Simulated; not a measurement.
# Se2, r2SCAN: a self-consistent calculation at fixed positions

Program: an electronic-structure code (development build), plane waves with its own PAW datasets. The cell is disordered. It was generated, and needn't be a real material.

## Input

Lengths are in Å, energies in eV and positions fractional. Keys for the starting density, mixing and convergence are left out.

```yaml
crystal:
  lattice:
    - [4.014209, 0.537545, 0.42392]
    - [-0.425175, 4.250193, 0.305656]
    - [1.102164, 0.302828, 4.132693]
  atoms:
    - { symbol: Se, position: [0.941873, 0.568459, 0.116875] }
    - { symbol: Se, position: [0.323042, 0.056491, 0.480874] }
kpoints:
  mp_grid: { grid: [5, 4, 5], shift: [0.0, 0.0, 0.0] }
magnetization:
  spin_polarized: false
scf:
  occupations: { method: fermi_dirac, width: 0.0218 }
  lower_state_search: "off"
hamiltonian:
  pseudopotentials: { kind: paw }
  xc: r2scan
basis:
  ecutwfc: 500
```

## Result

- Free energy: -10953.9195 eV per cell, -5476.9598 eV per atom (its zero depends on the PAW datasets)
- Energy extrapolated to zero smearing: -10953.9177 eV per cell
- Valence electrons: 32
- k-points at the start of the run: 51
- Spin: not polarised

Electrons near each atom are the smooth valence density's integral over a sphere (radii in Å: Se 1.40). The spheres may overlap, only waves up to 11 Å⁻¹ are summed, and the values aren't ionic charges.

| Atom | Electrons |
|---|---|
| Se 1 | 14.46 |
| Se 2 | 14.47 |

Long-wave Fourier components of the smooth valence density, as its integral over the cell times exp(-iG·r), in electrons:

| h k l | d, Å | Re | Im |
|---|---|---|---|
| 0 1 0 | 4.255 | 0.37 | 0.89 |
| 0 0 1 | 3.973 | -3.13 | -9.89 |
| 1 0 0 | 3.794 | 6.01 | -6.60 |
| 1 0 1 | 3.432 | 14.7 | 6.75 |
| 0 1 1 | 3.071 | -14.9 | 12.5 |
| 1 -1 0 | 2.833 | -8.33 | -17.7 |
| 1 1 0 | 2.831 | -17.8 | -6.43 |
| 1 1 1 | 2.798 | -0.59 | 15.2 |
| 0 1 -1 | 2.761 | -18.8 | 1.61 |
| 1 -1 1 | 2.560 | -9.75 | 9.02 |
| 1 0 -1 | 2.352 | 9.00 | 15.5 |
| 0 2 0 | 2.127 | 11.6 | -11.6 |
| 1 -1 -1 | 2.116 | 1.43 | -0.19 |
| 1 0 2 | 2.099 | 1.89 | -15.1 |

This state isn't known to be the ground state.
